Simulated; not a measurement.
# RbH, PBE: a self-consistent calculation at fixed positions

Program: an electronic-structure code (development build), plane waves with its own PAW datasets. The cell is a known structure type with other elements put in, then strained and with its atoms displaced. It was generated, and needn't be a real material.

## Input

Lengths are in Å, energies in eV and positions fractional. Keys for the starting density, mixing and convergence are left out.

```yaml
crystal:
  lattice:
    - [-0.004347, 3.004513, 2.993673]
    - [3.021639, 0.000349, 2.988977]
    - [3.02302, 3.001197, -0.001032]
  atoms:
    - { symbol: Rb, position: [0.016227, 0.989675, 0.989364] }
    - { symbol: H, position: [0.503894, 0.497169, 0.506859] }
kpoints:
  mp_grid: { grid: [5, 5, 5], shift: [0.0, 0.0, 0.0] }
magnetization:
  spin_polarized: false
scf:
  occupations: { method: gaussian, width: 0.0921 }
  lower_state_search: "off"
hamiltonian:
  pseudopotentials: { kind: paw }
  xc: pbe
basis:
  ecutwfc: 420
```

## Result

- Free energy: -3283.5395 eV per cell, -1641.7697 eV per atom (its zero depends on the PAW datasets)
- Energy extrapolated to zero smearing: -3283.5395 eV per cell
- Valence electrons: 10
- k-points at the start of the run: 63
- Spin: not polarised

Electrons near each atom are the smooth valence density's integral over a sphere (radii in Å: Rb 1.40, H 0.66). The spheres may overlap, only waves up to 11 Å⁻¹ are summed, and the values aren't ionic charges.

| Atom | Electrons |
|---|---|
| Rb 1 | 7.46 |
| H 2 | 0.60 |

Long-wave Fourier components of the smooth valence density, as its integral over the cell times exp(-iG·r), in electrons:

| h k l | d, Å | Re | Im |
|---|---|---|---|
| 1 0 0 | 3.476 | 3.95 | -0.48 |
| 0 0 1 | 3.471 | 3.96 | 0.37 |
| 1 1 1 | 3.469 | 3.97 | 0.19 |
| 0 1 0 | 3.469 | 3.96 | 0.30 |
| 0 1 1 | 3.025 | 5.07 | 0.53 |
| 1 0 1 | 3.003 | 5.06 | -0.21 |
| 1 1 0 | 2.992 | 5.04 | -0.16 |
| 1 -1 0 | 2.132 | 2.66 | -0.39 |
| 1 1 2 | 2.130 | 2.68 | 0.17 |
| 1 0 -1 | 2.129 | 2.66 | -0.36 |
| 1 2 1 | 2.125 | 2.66 | 0.19 |
| 2 1 1 | 2.121 | 2.65 | -0.19 |
| 0 1 -1 | 2.118 | 2.65 | 0.03 |
| 1 -1 -1 | 1.823 | 0.95 | -0.31 |

This state isn't known to be the ground state.
